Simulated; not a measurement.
# Cl2Y2, a composed functional: a self-consistent calculation at fixed positions

Program: an electronic-structure code (development build), plane waves with its own PAW datasets. The cell is strained, with displaced atoms. It was generated, and needn't be a real material.

## Input

Lengths are in Å, energies in eV and positions fractional. Keys for the starting density, mixing and convergence are left out.

```yaml
crystal:
  lattice:
    - [3.759306, 0.033282, -0.02466]
    - [-1.85083, 3.328857, -0.007897]
    - [-0.079512, -2.287436, 9.418637]
  atoms:
    - { symbol: Cl, position: [0.385103, 0.786571, 0.161076] }
    - { symbol: Cl, position: [0.591336, 0.224777, 0.829417] }
    - { symbol: "Y", position: [0.200742, 0.410605, 0.650913] }
    - { symbol: "Y", position: [0.811353, 0.591396, 0.350631] }
kpoints:
  mp_grid: { grid: [6, 6, 2], shift: [0.0, 0.0, 0.5] }
magnetization:
  spin_polarized: false
scf:
  occupations: { method: fermi_dirac }
  lower_state_search: "off"
hamiltonian:
  pseudopotentials: { kind: paw }
  xc: { exchange: r2scan, correlation: pbesol }
basis:
  ecutwfc: 500
```

## Result

- Free energy: -9913.2082 eV per cell, -2478.3020 eV per atom (its zero depends on the PAW datasets)
- Energy extrapolated to zero smearing: -9913.1207 eV per cell
- Valence electrons: 36
- k-points at the start of the run: 36
- Spin: not polarised

Electrons near each atom are the smooth valence density's integral over a sphere (radii in Å: Cl 1.28, Y 1.40). The spheres may overlap, only waves up to 11 Å⁻¹ are summed, and the values aren't ionic charges.

| Atom | Electrons |
|---|---|
| Cl 1 | 6.27 |
| Cl 2 | 6.30 |
| Y 3 | 8.76 |
| Y 4 | 8.73 |

Long-wave Fourier components of the smooth valence density, as its integral over the cell times exp(-iG·r), in electrons:

| h k l | d, Å | Re | Im |
|---|---|---|---|
| 0 0 1 | 9.404 | -5.15 | 0.25 |
| 0 0 2 | 4.702 | -9.59 | -0.30 |
| 0 1 -1 | 3.326 | -5.30 | 0.41 |
| 1 0 0 | 3.273 | -2.39 | -0.62 |
| 0 1 0 | 3.246 | -7.96 | 0.00 |
| 1 -1 0 | 3.233 | -3.26 | -0.71 |
| 1 0 -1 | 3.227 | -9.79 | 0.40 |
| 1 -1 1 | 3.166 | -8.55 | 0.58 |
| 0 0 3 | 3.135 | 2.83 | -0.83 |
| 0 1 -2 | 3.036 | 1.26 | 0.68 |
| 1 0 1 | 2.971 | -0.64 | -0.93 |
| 1 -1 -1 | 2.960 | 0.15 | -0.74 |
| 1 0 -2 | 2.871 | 13.8 | -0.11 |
| 0 1 1 | 2.862 | 15.4 | -0.15 |

This state isn't known to be the ground state.
